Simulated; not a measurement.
# Tb4Ge8Co8, PBE: a self-consistent calculation at fixed positions

Program: an electronic-structure code (development build), plane waves with its own PAW datasets. The cell is disordered. It was generated, and needn't be a real material.

## Input

Lengths are in Å, energies in eV and positions fractional. Keys for the starting density, mixing and convergence are left out.

```yaml
crystal:
  lattice:
    - [6.937984, 1.512707, 0.404093]
    - [0.533758, 7.468502, 0.856162]
    - [0.54105, -0.854941, 6.437524]
  atoms:
    - { symbol: Tb, position: [0.979989, 0.02756, 0.868444] }
    - { symbol: Tb, position: [0.513786, 0.924654, 0.41856] }
    - { symbol: Tb, position: [0.51836, 0.12077, 0.849592] }
    - { symbol: Tb, position: [0.982071, 0.454, 0.678293] }
    - { symbol: Ge, position: [0.68148, 0.746054, 0.932571] }
    - { symbol: Ge, position: [0.860162, 0.640706, 0.331013] }
    - { symbol: Ge, position: [0.694367, 0.15754, 0.203346] }
    - { symbol: Ge, position: [0.189919, 0.634805, 0.321868] }
    - { symbol: Ge, position: [0.013365, 0.675911, 0.006765] }
    - { symbol: Ge, position: [0.081009, 0.111005, 0.47284] }
    - { symbol: Ge, position: [0.165231, 0.359916, 0.033273] }
    - { symbol: Ge, position: [0.962182, 0.915639, 0.273668] }
    - { symbol: Co, position: [0.81988, 0.400146, 0.078416] }
    - { symbol: Co, position: [0.221338, 0.694446, 0.670258] }
    - { symbol: Co, position: [0.738175, 0.253038, 0.538523] }
    - { symbol: Co, position: [0.572524, 0.543014, 0.407508] }
    - { symbol: Co, position: [0.575634, 0.505273, 0.786454] }
    - { symbol: Co, position: [0.45448, 0.425978, 0.120276] }
    - { symbol: Co, position: [0.241791, 0.05041, 0.141324] }
    - { symbol: Co, position: [0.323101, 0.737037, 0.002423] }
kpoints:
  mp_grid: { grid: [3, 3, 3], shift: [0.5, 0.0, 0.0] }
magnetization:
  spin_polarized: false
scf:
  occupations: { method: fermi_dirac }
  lower_state_search: "off"
hamiltonian:
  pseudopotentials: { kind: paw }
  xc: pbe
basis:
  ecutwfc: 420
```

## Result

- Free energy: -115117.8079 eV per cell, -5755.8904 eV per atom (its zero depends on the PAW datasets)
- Energy extrapolated to zero smearing: -115116.0538 eV per cell
- Valence electrons: 324
- k-points at the start of the run: 14
- Spin: not polarised

Electrons near each atom are the smooth valence density's integral over a sphere (radii in Å: Tb 1.40, Ge 1.40, Co 1.39). The spheres may overlap, only waves up to 11 Å⁻¹ are summed, and the values aren't ionic charges.

| Atom | Electrons |
|---|---|
| Tb 1 | 17.16 |
| Tb 2 | 17.00 |
| Tb 3 | 17.11 |
| Tb 4 | 17.11 |
| Ge 5 | 13.11 |
| Ge 6 | 13.56 |
| Ge 7 | 13.47 |
| Ge 8 | 13.54 |
| Ge 9 | 13.79 |
| Ge 10 | 13.31 |
| Ge 11 | 13.38 |
| Ge 12 | 13.63 |
| Co 13 | 16.84 |
| Co 14 | 16.63 |
| Co 15 | 16.81 |
| Co 16 | 16.68 |
| Co 17 | 16.76 |
| Co 18 | 17.01 |
| Co 19 | 16.87 |
| Co 20 | 16.93 |

Long-wave Fourier components of the smooth valence density, as its integral over the cell times exp(-iG·r), in electrons:

| h k l | d, Å | Re | Im |
|---|---|---|---|
| 0 1 0 | 7.213 | -25.5 | 7.99 |
| 1 0 0 | 6.768 | 4.50 | 8.00 |
| 0 0 1 | 6.471 | 32.2 | -21.1 |
| 1 1 0 | 5.852 | 40.8 | -9.28 |
| 1 0 1 | 4.978 | -2.38 | -18.1 |
| 0 1 -1 | 4.929 | -7.80 | 9.43 |
| 0 1 1 | 4.712 | -1.25 | -10.2 |
| 1 1 1 | 4.488 | -2.82 | 12.5 |
| 1 0 -1 | 4.424 | 1.17 | -16.2 |
| 1 -1 0 | 4.348 | -20.6 | -18.1 |
| 1 1 -1 | 4.207 | -12.7 | 9.88 |
| 1 -1 1 | 3.794 | 2.00 | -24.6 |
| 1 2 0 | 3.651 | -19.9 | -1.29 |
| 0 2 0 | 3.607 | 23.5 | -32.9 |

This state isn't known to be the ground state.
